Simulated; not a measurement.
# Sb2Cd4As6, r2SCAN: a self-consistent calculation at fixed positions

Program: an electronic-structure code (development build), plane waves with its own PAW datasets. The cell is a known structure type with other elements put in, at an estimated volume. It was generated, and needn't be a real material.

## Input

Lengths are in Å, energies in eV and positions fractional. Keys for the starting density, mixing and convergence are left out.

```yaml
crystal:
  lattice:
    - [4.023278, 4.575549, 0.0]
    - [4.023278, -4.575549, 0.0]
    - [1.401757, 0.0, -7.454244]
  atoms:
    - { symbol: Sb, position: [0.61712, 0.87028, 0.9659] }
    - { symbol: Sb, position: [0.87028, 0.61712, 0.4659] }
    - { symbol: Cd, position: [0.1451, 0.8549, 0.0] }
    - { symbol: Cd, position: [0.8549, 0.1451, 0.5] }
    - { symbol: Cd, position: [0.6339, 0.3475, 0.9193] }
    - { symbol: Cd, position: [0.3475, 0.6339, 0.4193] }
    - { symbol: As, position: [0.1682, 0.0724, 0.6824] }
    - { symbol: As, position: [0.0724, 0.1682, 0.1824] }
    - { symbol: As, position: [0.0323, 0.4513, 0.961] }
    - { symbol: As, position: [0.4513, 0.0323, 0.461] }
    - { symbol: As, position: [0.4162, 0.3224, 0.2427] }
    - { symbol: As, position: [0.3224, 0.4162, 0.7427] }
kpoints:
  mp_grid: { grid: [3, 3, 3], shift: [0.0, 0.0, 0.5] }
magnetization:
  spin_polarized: false
scf:
  occupations: { method: fermi_dirac }
  lower_state_search: "off"
hamiltonian:
  pseudopotentials: { kind: paw }
  xc: r2scan
basis:
  ecutwfc: 500
```

## Result

- Free energy: -75255.7786 eV per cell, -6271.3149 eV per atom (its zero depends on the PAW datasets)
- Energy extrapolated to zero smearing: -75255.6743 eV per cell
- Valence electrons: 200
- k-points at the start of the run: 10
- Spin: not polarised

Electrons near each atom are the smooth valence density's integral over a sphere (radii in Å: Sb 1.40, Cd 1.40, As 1.40). The spheres may overlap, only waves up to 11 Å⁻¹ are summed, and the values aren't ionic charges.

| Atom | Electrons |
|---|---|
| Sb 1 | 13.01 |
| Sb 2 | 13.01 |
| Cd 3 | 18.92 |
| Cd 4 | 18.92 |
| Cd 5 | 18.93 |
| Cd 6 | 18.93 |
| As 7 | 14.39 |
| As 8 | 14.39 |
| As 9 | 14.40 |
| As 10 | 14.40 |
| As 11 | 14.39 |
| As 12 | 14.39 |

Long-wave Fourier components of the smooth valence density, as its integral over the cell times exp(-iG·r), in electrons:

| h k l | d, Å | Re | Im |
|---|---|---|---|
| 1 0 0 | 5.983 | 0.49 | -26.1 |
| 0 1 0 | 5.983 | 0.49 | -26.1 |
| 0 1 1 | 5.021 | -4.48 | -1.64 |
| 1 0 1 | 5.021 | 4.48 | 1.64 |
| 1 -1 0 | 4.575 | 3.11 | 0.00 |
| 1 0 -1 | 4.377 | 10.4 | -2.74 |
| 0 1 -1 | 4.377 | -10.4 | 2.74 |
| 1 1 0 | 3.954 | 17.4 | -0.47 |
| 1 -1 1 | 3.900 | 6.53 | -20.0 |
| 1 -1 -1 | 3.900 | -6.53 | -20.0 |
| 0 0 2 | 3.727 | 47.8 | 26.0 |
| 0 1 2 | 3.383 | -2.12 | 6.11 |
| 1 0 2 | 3.383 | -2.12 | 6.11 |
| 1 1 2 | 3.003 | -6.38 | -2.97 |

This state isn't known to be the ground state.
